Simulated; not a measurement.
# Li2Eu2, PBE: a self-consistent calculation at fixed positions

Program: an electronic-structure code (development build), plane waves with its own PAW datasets. The cell is a known structure type with other elements put in, at an estimated volume. It was generated, and needn't be a real material.

## Input

Lengths are in Å, energies in eV and positions fractional. Keys for the starting density, mixing and convergence are left out.

```yaml
crystal:
  lattice:
    - [2.76442584, 5.52885168, 2.76442584]
    - [2.76442584, 0.0, 2.76442584]
    - [-2.76442584, 0.0, 2.76442584]
  atoms:
    - { symbol: Li, position: [0.0, 0.0, 0.0] }
    - { symbol: Li, position: [0.5, 0.0, 0.5] }
    - { symbol: Eu, position: [0.0, 0.5, 0.5] }
    - { symbol: Eu, position: [0.5, 0.5, 0.0] }
kpoints:
  mp_grid: { grid: [3, 6, 5], shift: [0.0, 0.0, 0.5] }
magnetization:
  spin_polarized: true
scf:
  occupations: { method: fermi_dirac, width: 0.1187 }
hamiltonian:
  pseudopotentials: { kind: paw }
  xc: pbe
basis:
  ecutwfc: 420
```

## Result

- Free energy: -17939.4071 eV per cell, -4484.8518 eV per atom (its zero depends on the PAW datasets)
- Energy extrapolated to zero smearing: -17939.2692 eV per cell
- Valence electrons: 40
- k-points at the start of the run: 46 (the crystal's symmetry wasn't imposed)
- Spin: collinear
- Total spin moment of the cell: about 16.3 μB

Electrons near each atom are the smooth valence density's integral over a sphere (radii in Å: Li 1.40, Eu 1.40). The spheres may overlap, only waves up to 11 Å⁻¹ are summed, and the values aren't ionic charges. The spin moments are the program's own, from other spheres that don't overlap.

| Atom | Electrons | Spin moment, μB |
|---|---|---|
| Li 1 | 2.97 | 0.28 |
| Li 2 | 2.97 | 0.28 |
| Eu 3 | 14.93 | 6.86 |
| Eu 4 | 14.93 | 6.86 |

Long-wave Fourier components of the smooth valence density, as its integral over the cell times exp(-iG·r), in electrons:

| h k l | d, Å | Re | Im |
|---|---|---|---|
| 1 0 -1 | 3.192 | -16.6 | 0.00 |
| 1 0 1 | 3.192 | -16.6 | 0.00 |
| 2 1 0 | 3.192 | -16.6 | 0.00 |
| 0 1 0 | 3.192 | -16.6 | 0.00 |
| 1 1 1 | 2.764 | 21.3 | 0.00 |
| 1 1 -1 | 2.764 | 21.3 | 0.00 |
| 2 0 0 | 2.764 | 21.3 | 0.00 |
| 0 0 2 | 1.955 | 14.5 | 0.00 |
| 1 -1 -1 | 1.955 | 14.5 | 0.00 |
| 2 2 0 | 1.955 | 14.5 | 0.00 |
| 3 1 1 | 1.955 | 14.5 | 0.00 |
| 3 1 -1 | 1.955 | 14.5 | 0.00 |
| 1 -1 1 | 1.955 | 14.5 | 0.00 |
| 0 1 2 | 1.667 | -5.78 | 0.00 |

This state isn't known to be the ground state.
